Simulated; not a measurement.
# Cs2AgAuSi6, PBE: a self-consistent calculation at fixed positions

Program: an electronic-structure code (development build), plane waves with its own PAW datasets. The cell is a known structure type with other elements put in, at an estimated volume. It was generated, and needn't be a real material.

## Input

Lengths are in Å, energies in eV and positions fractional. Keys for the starting density, mixing and convergence are left out.

```yaml
crystal:
  lattice:
    - [0.0, 4.844482, 4.844482]
    - [4.844482, 0.0, 4.844482]
    - [4.844482, 4.844482, 0.0]
  atoms:
    - { symbol: Cs, position: [0.25, 0.25, 0.25] }
    - { symbol: Cs, position: [0.75, 0.75, 0.75] }
    - { symbol: Ag, position: [0.5, 0.5, 0.5] }
    - { symbol: Au, position: [0.0, 0.0, 0.0] }
    - { symbol: Si, position: [0.76, 0.24, 0.24] }
    - { symbol: Si, position: [0.24, 0.76, 0.24] }
    - { symbol: Si, position: [0.24, 0.76, 0.76] }
    - { symbol: Si, position: [0.76, 0.24, 0.76] }
    - { symbol: Si, position: [0.24, 0.24, 0.76] }
    - { symbol: Si, position: [0.76, 0.76, 0.24] }
kpoints:
  mp_grid: { grid: [3, 3, 3], shift: [0.0, 0.0, 0.0] }
magnetization:
  spin_polarized: false
scf:
  occupations: { method: fermi_dirac, width: 0.0746 }
  lower_state_search: "off"
hamiltonian:
  pseudopotentials: { kind: paw }
  xc: pbe
basis:
  ecutwfc: 420
```

## Result

- Free energy: -35886.1012 eV per cell, -3588.6101 eV per atom (its zero depends on the PAW datasets)
- Energy extrapolated to zero smearing: -35886.0322 eV per cell
- Valence electrons: 80
- k-points at the start of the run: 4
- Spin: not polarised

Electrons near each atom are the smooth valence density's integral over a sphere (radii in Å: Cs 1.40, Ag 1.40, Au 1.40, Si 1.40). The spheres may overlap, only waves up to 11 Å⁻¹ are summed, and the values aren't ionic charges.

| Atom | Electrons |
|---|---|
| Cs 1 | 6.77 |
| Cs 2 | 6.77 |
| Ag 3 | 18.37 |
| Au 4 | 18.64 |
| Si 5 | 3.17 |
| Si 6 | 3.17 |
| Si 7 | 3.17 |
| Si 8 | 3.17 |
| Si 9 | 3.17 |
| Si 10 | 3.17 |

Long-wave Fourier components of the smooth valence density, as its integral over the cell times exp(-iG·r), in electrons:

| h k l | d, Å | Re | Im |
|---|---|---|---|
| 0 0 1 | 5.594 | 0.61 | 0.00 |
| 0 1 0 | 5.594 | 0.61 | 0.00 |
| 1 0 0 | 5.594 | 0.61 | 0.00 |
| 1 1 1 | 5.594 | 0.61 | 0.00 |
| 0 1 1 | 4.845 | 24.9 | 0.00 |
| 1 0 1 | 4.845 | 24.9 | 0.00 |
| 1 1 0 | 4.845 | 24.9 | 0.00 |
| 0 1 -1 | 3.426 | 31.4 | 0.00 |
| 1 0 -1 | 3.426 | 31.4 | 0.00 |
| 1 1 2 | 3.426 | 31.4 | 0.00 |
| 1 -1 0 | 3.426 | 31.4 | 0.00 |
| 1 2 1 | 3.426 | 31.4 | 0.00 |
| 2 1 1 | 3.426 | 31.4 | 0.00 |
| 0 1 2 | 2.921 | -1.05 | 0.00 |

This state isn't known to be the ground state.
